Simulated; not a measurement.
# KO2Mn, PBE: a self-consistent calculation at fixed positions

Program: an electronic-structure code (development build), plane waves with its own PAW datasets. The cell is a known structure type with other elements put in, at an estimated volume. It was generated, and needn't be a real material.

## Input

Lengths are in Å, energies in eV and positions fractional. Keys for the starting density, mixing and convergence are left out.

```yaml
crystal:
  lattice:
    - [3.06639628, 0.0, 0.0]
    - [-1.53319764, 2.65558738, 0.0]
    - [-1.53319764, 0.88519546, 6.00747687]
  atoms:
    - { symbol: K, position: [0.0, 0.0, 0.0] }
    - { symbol: O, position: [0.2241, 0.7759, 0.6723] }
    - { symbol: O, position: [0.7759, 0.2241, 0.3277] }
    - { symbol: Mn, position: [0.5, 0.5, 0.5], spin: 4.5, spin_axis: [1.0, 0.0, 0.0] }
kpoints:
  mp_grid: { grid: [7, 7, 3], shift: [0.0, 0.0, 0.5] }
magnetization:
  noncollinear: true
  spin_orbit: false
  spin_spiral: { q: [0.5, 0.0, 0.0] }
scf:
  occupations: { method: fermi_dirac, width: 0.0704 }
hamiltonian:
  pseudopotentials: { kind: paw }
  xc: pbe
basis:
  ecutwfc: 420
```

## Result

- Free energy: -6572.5339 eV per cell, -1643.1335 eV per atom (its zero depends on the PAW datasets)
- Energy extrapolated to zero smearing: -6572.5126 eV per cell
- Valence electrons: 36
- k-points at the start of the run: 74
- Spin: spinor wavefunctions

Electrons near each atom are the smooth valence density's integral over a sphere (radii in Å: K 1.40, O 0.95, Mn 1.40). The spheres may overlap, only waves up to 11 Å⁻¹ are summed, and the values aren't ionic charges. The spin moments are the program's own, under a smooth weight round each atom that overlaps its neighbours', so an atom can show some of a neighbour's spin and they needn't add up to the total. Each is in the spiral's frame at its atom.

| Atom | Electrons | Spin moment (x, y, z), μB |
|---|---|---|
| K 1 | 7.98 | 0.00, 0.00, 0.00 |
| O 2 | 5.67 | 0.10, 0.12, 0.00 |
| O 3 | 5.67 | 0.10, -0.12, 0.00 |
| Mn 4 | 14.77 | 3.28, 0.00, 0.00 |

Long-wave Fourier components of the smooth valence density, as the integral over the cell of the density times exp(-iG·r), in electrons:

| h k l | d, Å | Re | Im |
|---|---|---|---|
| 0 0 1 | 6.008 | -11.2 | 0.00 |
| 0 0 2 | 3.004 | 10.1 | 0.00 |
| 0 1 0 | 2.627 | -3.68 | 0.00 |
| 1 -1 -1 | 2.627 | -3.68 | 0.00 |
| 1 0 0 | 2.627 | -3.69 | 0.00 |
| 1 -1 0 | 2.547 | 5.94 | 0.00 |
| 0 1 1 | 2.547 | 5.94 | 0.00 |
| 1 0 -1 | 2.547 | 5.96 | 0.00 |
| 0 1 -1 | 2.288 | 17.9 | 0.00 |
| 1 -1 -2 | 2.288 | 17.9 | 0.00 |
| 1 0 1 | 2.288 | 17.9 | 0.00 |
| 0 1 2 | 2.138 | 0.05 | 0.00 |
| 1 -1 1 | 2.138 | 0.05 | 0.00 |
| 1 0 -2 | 2.138 | 0.05 | 0.00 |

This state isn't known to be the ground state.
